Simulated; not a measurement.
# ErN, a composed functional: a self-consistent calculation at fixed positions

Program: an electronic-structure code (development build), plane waves with its own PAW datasets. The cell is a known structure type with other elements put in, then strained and with its atoms displaced. It was generated, and needn't be a real material.

## Input

Lengths are in Å, energies in eV and positions fractional. Keys for the starting density, mixing and convergence are left out.

```yaml
crystal:
  lattice:
    - [-0.015141, 2.447829, 2.431025]
    - [2.487974, -0.003386, 2.41927]
    - [2.453387, 2.401487, 0.0312]
  atoms:
    - { symbol: Er, position: [0.038448, 0.007327, 0.991689] }
    - { symbol: "N", position: [0.46776, 0.496911, 0.503454] }
kpoints:
  mp_grid: { grid: [6, 6, 6], shift: [0.0, 0.0, 0.5] }
magnetization:
  spin_polarized: false
scf:
  occupations: { method: fermi_dirac }
  lower_state_search: "off"
hamiltonian:
  pseudopotentials: { kind: paw }
  xc: { exchange: pbe, correlation: lyp }
basis:
  ecutwfc: 420
```

## Result

- Free energy: -12463.3364 eV per cell, -6231.6682 eV per atom (its zero depends on the PAW datasets)
- Energy extrapolated to zero smearing: -12463.1031 eV per cell
- Valence electrons: 27
- k-points at the start of the run: 108
- Spin: not polarised

Electrons near each atom are the smooth valence density's integral over a sphere (radii in Å: Er 1.40, N 1.02). The spheres may overlap, only waves up to 11 Å⁻¹ are summed, and the values aren't ionic charges.

| Atom | Electrons |
|---|---|
| Er 1 | 20.18 |
| N 2 | 4.84 |

Long-wave Fourier components of the smooth valence density, as its integral over the cell times exp(-iG·r), in electrons:

| h k l | d, Å | Re | Im |
|---|---|---|---|
| 1 0 0 | 2.843 | 10.3 | -4.04 |
| 0 1 0 | 2.824 | 10.6 | -0.71 |
| 1 1 1 | 2.820 | 10.3 | -3.92 |
| 0 0 1 | 2.771 | 10.5 | 0.79 |
| 0 1 1 | 2.478 | 15.5 | 0.07 |
| 1 0 1 | 2.426 | 15.0 | -1.79 |
| 1 1 0 | 2.409 | 14.5 | -2.83 |
| 1 -1 0 | 1.751 | 9.90 | -1.37 |
| 1 2 1 | 1.734 | 9.56 | -2.00 |
| 2 1 1 | 1.725 | 8.78 | -3.23 |
| 1 0 -1 | 1.720 | 9.40 | -2.07 |
| 1 1 2 | 1.716 | 9.60 | -1.24 |
| 0 1 -1 | 1.694 | 9.50 | -0.73 |
| 0 2 1 | 1.497 | 5.61 | -0.28 |

This state isn't known to be the ground state.
